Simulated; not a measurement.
# In2Pd4Er2, a composed functional: a self-consistent calculation at fixed positions

Program: an electronic-structure code (development build), plane waves with its own PAW datasets. The cell is disordered. It was generated, and needn't be a real material.

## Input

Lengths are in Å, energies in eV and positions fractional. Keys for the starting density, mixing and convergence are left out.

```yaml
crystal:
  lattice:
    - [6.155678, -0.963235, -1.16301]
    - [0.325834, 4.810865, -0.311912]
    - [0.252418, -0.015228, 5.149443]
  atoms:
    - { symbol: In, position: [0.560954, 0.760335, 0.001123] }
    - { symbol: In, position: [0.316492, 0.336566, 0.631962] }
    - { symbol: Pd, position: [0.205745, 0.825969, 0.733463] }
    - { symbol: Pd, position: [0.751143, 0.766695, 0.593848] }
    - { symbol: Pd, position: [0.319135, 0.360212, 0.135827] }
    - { symbol: Pd, position: [0.961076, 0.384851, 0.849791] }
    - { symbol: Er, position: [0.089439, 0.847671, 0.216276] }
    - { symbol: Er, position: [0.749486, 0.25813, 0.294155] }
kpoints:
  mp_grid: { grid: [3, 4, 4], shift: [0.0, 0.0, 0.5] }
magnetization:
  spin_polarized: false
scf:
  occupations: { method: fermi_dirac, width: 0.0854 }
  lower_state_search: "off"
hamiltonian:
  pseudopotentials: { kind: paw }
  xc: { exchange: { slater: 0.21, pbe: 0.79 }, correlation: pbesol }
basis:
  ecutwfc: 420
```

## Result

- Free energy: -62980.6876 eV per cell, -7872.5859 eV per atom (its zero depends on the PAW datasets)
- Energy extrapolated to zero smearing: -62980.2049 eV per cell
- Valence electrons: 142
- k-points at the start of the run: 24
- Spin: not polarised

Electrons near each atom are the smooth valence density's integral over a sphere (radii in Å: In 1.40, Pd 1.40, Er 1.40). The spheres may overlap, only waves up to 11 Å⁻¹ are summed, and the values aren't ionic charges.

| Atom | Electrons |
|---|---|
| In 1 | 11.77 |
| In 2 | 11.78 |
| Pd 3 | 17.57 |
| Pd 4 | 17.32 |
| Pd 5 | 17.58 |
| Pd 6 | 17.43 |
| Er 7 | 20.19 |
| Er 8 | 20.16 |

Long-wave Fourier components of the smooth valence density, as its integral over the cell times exp(-iG·r), in electrons:

| h k l | d, Å | Re | Im |
|---|---|---|---|
| 1 0 0 | 6.258 | 15.0 | -7.03 |
| 0 0 1 | 5.094 | 6.96 | -3.66 |
| 0 1 0 | 4.805 | -7.46 | 5.00 |
| 1 0 -1 | 4.255 | -6.72 | -16.9 |
| 1 -1 0 | 3.975 | 0.95 | -6.07 |
| 1 0 1 | 3.704 | 7.43 | -10.9 |
| 1 1 0 | 3.666 | 8.92 | 4.71 |
| 0 1 -1 | 3.634 | 9.32 | 3.40 |
| 0 1 1 | 3.371 | -23.1 | -9.21 |
| 1 1 -1 | 3.195 | -18.5 | 18.3 |
| 1 -1 -1 | 3.176 | 4.38 | 9.44 |
| 2 0 0 | 3.129 | -27.5 | -4.49 |
| 1 -1 1 | 3.093 | -16.8 | 8.67 |
| 2 0 -1 | 2.851 | 33.5 | -3.89 |

This state isn't known to be the ground state.
